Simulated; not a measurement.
# Cs2Sr2Cd2Te6, LDA: a self-consistent calculation at fixed positions

Program: an electronic-structure code (development build), plane waves with its own PAW datasets. The cell is a known structure type with other elements put in, then strained and with its atoms displaced. It was generated, and needn't be a real material.

## Input

Lengths are in Å, energies in eV and positions fractional. Keys for the starting density, mixing and convergence are left out.

```yaml
crystal:
  lattice:
    - [4.397059, 0.015375, 0.000661]
    - [2.169398, -8.18355, -0.012307]
    - [-0.001735, -0.017517, -11.364768]
  atoms:
    - { symbol: Cs, position: [0.768744, 0.509644, 0.256452] }
    - { symbol: Cs, position: [0.212196, 0.507025, 0.742868] }
    - { symbol: Sr, position: [0.957837, 0.990968, 0.506257] }
    - { symbol: Sr, position: [0.97561, 0.996339, 0.006538] }
    - { symbol: Cd, position: [0.398133, 0.08833, 0.256545] }
    - { symbol: Cd, position: [0.598927, 0.910785, 0.750467] }
    - { symbol: Te, position: [0.353925, 0.249649, 0.456011] }
    - { symbol: Te, position: [0.659455, 0.746859, 0.963825] }
    - { symbol: Te, position: [0.647373, 0.759277, 0.555996] }
    - { symbol: Te, position: [0.444787, 0.258877, 0.024178] }
    - { symbol: Te, position: [0.056762, 0.864409, 0.277589] }
    - { symbol: Te, position: [0.990747, 0.111364, 0.7614] }
kpoints:
  mp_grid: { grid: [4, 3, 2], shift: [0.0, 0.0, 0.5] }
magnetization:
  spin_polarized: false
scf:
  occupations: { method: cold, width: 0.0539 }
  lower_state_search: "off"
hamiltonian:
  pseudopotentials: { kind: paw }
  xc: lda
basis:
  ecutwfc: 420
```

## Result

- Free energy: -75105.8910 eV per cell, -6258.8243 eV per atom (its zero depends on the PAW datasets)
- Energy extrapolated to zero smearing: -75105.8892 eV per cell
- Valence electrons: 174
- k-points at the start of the run: 12
- Spin: not polarised

Electrons near each atom are the smooth valence density's integral over a sphere (radii in Å: Cs 1.40, Sr 1.40, Cd 1.40, Te 1.40). The spheres may overlap, only waves up to 11 Å⁻¹ are summed, and the values aren't ionic charges.

| Atom | Electrons |
|---|---|
| Cs 1 | 6.68 |
| Cs 2 | 6.68 |
| Sr 3 | 8.33 |
| Sr 4 | 8.27 |
| Cd 5 | 18.81 |
| Cd 6 | 18.98 |
| Te 7 | 14.21 |
| Te 8 | 14.19 |
| Te 9 | 14.32 |
| Te 10 | 14.13 |
| Te 11 | 14.25 |
| Te 12 | 14.25 |

Long-wave Fourier components of the smooth valence density, as its integral over the cell times exp(-iG·r), in electrons:

| h k l | d, Å | Re | Im |
|---|---|---|---|
| 0 0 1 | 11.365 | -2.04 | 2.42 |
| 0 1 0 | 8.191 | 55.0 | 3.20 |
| 0 1 1 | 6.655 | -16.3 | -0.30 |
| 0 1 -1 | 6.635 | 10.9 | -4.06 |
| 0 0 2 | 5.682 | -11.4 | 7.05 |
| 0 1 2 | 4.676 | -17.1 | 1.20 |
| 0 1 -2 | 4.662 | -25.4 | -6.86 |
| 1 0 0 | 4.254 | -20.6 | 5.18 |
| 1 1 0 | 4.239 | -34.2 | 6.79 |
| 0 2 0 | 4.096 | -10.5 | 2.33 |
| 1 0 -1 | 3.986 | 18.6 | 5.32 |
| 1 0 1 | 3.983 | -26.6 | 7.26 |
| 1 1 1 | 3.973 | 13.2 | -1.72 |
| 1 1 -1 | 3.971 | -3.17 | 5.10 |

This state isn't known to be the ground state.
